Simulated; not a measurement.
# Tl2Si2CaHg, PBE: a self-consistent calculation at fixed positions

Program: an electronic-structure code (development build), plane waves with its own PAW datasets. The cell is a crystal's, with a point defect. It was generated, and needn't be a real material.

## Input

Lengths are in Å, energies in eV and positions fractional. Keys for the starting density, mixing and convergence are left out.

```yaml
crystal:
  lattice:
    - [-0.007918, 4.828164, -0.030073]
    - [4.812062, -0.007918, -0.001738]
    - [2.404141, 2.445924, -5.72493]
  atoms:
    - { symbol: Tl, position: [0.746815, 0.252108, 0.503146] }
    - { symbol: Tl, position: [0.244391, 0.753311, 0.503193] }
    - { symbol: Si, position: [0.378345, 0.375476, 0.249855] }
    - { symbol: Si, position: [0.620136, 0.626236, 0.761049] }
    - { symbol: Ca, position: [0.995372, 0.003878, 0.004089] }
    - { symbol: Hg, position: [0.160374, 0.545196, 0.920732] }
kpoints:
  mp_grid: { grid: [4, 4, 3], shift: [0.5, 0.5, 0.5] }
magnetization:
  spin_polarized: false
scf:
  occupations: { method: fermi_dirac }
  lower_state_search: "off"
hamiltonian:
  pseudopotentials: { kind: paw }
  xc: pbe
basis:
  ecutwfc: 420
```

## Result

- Free energy: -39784.1178 eV per cell, -6630.6863 eV per atom (its zero depends on the PAW datasets)
- Energy extrapolated to zero smearing: -39784.0831 eV per cell
- Valence electrons: 64
- k-points at the start of the run: 24
- Spin: not polarised

Electrons near each atom are the smooth valence density's integral over a sphere (radii in Å: Tl 1.40, Si 1.40, Ca 1.40, Hg 1.40). The spheres may overlap, only waves up to 11 Å⁻¹ are summed, and the values aren't ionic charges.

| Atom | Electrons |
|---|---|
| Tl 1 | 11.41 |
| Tl 2 | 11.56 |
| Si 3 | 3.15 |
| Si 4 | 3.97 |
| Ca 5 | 8.67 |
| Hg 6 | 19.35 |

Long-wave Fourier components of the smooth valence density, as its integral over the cell times exp(-iG·r), in electrons:

| h k l | d, Å | Re | Im |
|---|---|---|---|
| 0 0 1 | 5.709 | 2.17 | 8.48 |
| 1 0 1 | 4.467 | 17.8 | -7.64 |
| 0 1 1 | 4.436 | -11.7 | -3.59 |
| 0 1 0 | 4.433 | -11.1 | 4.28 |
| 1 0 0 | 4.427 | 12.6 | -13.1 |
| 1 -1 0 | 3.414 | -16.9 | 8.71 |
| 1 1 1 | 3.403 | -16.3 | 9.65 |
| 1 0 2 | 3.007 | 19.7 | -0.35 |
| 0 1 2 | 2.986 | -2.45 | -8.64 |
| 0 1 -1 | 2.984 | -1.89 | 8.79 |
| 1 0 -1 | 2.971 | 7.65 | -12.0 |
| 1 -1 1 | 2.941 | 7.07 | 3.25 |
| 1 1 2 | 2.935 | 7.35 | 2.93 |
| 1 -1 -1 | 2.919 | 14.8 | 12.7 |

This state isn't known to be the ground state.
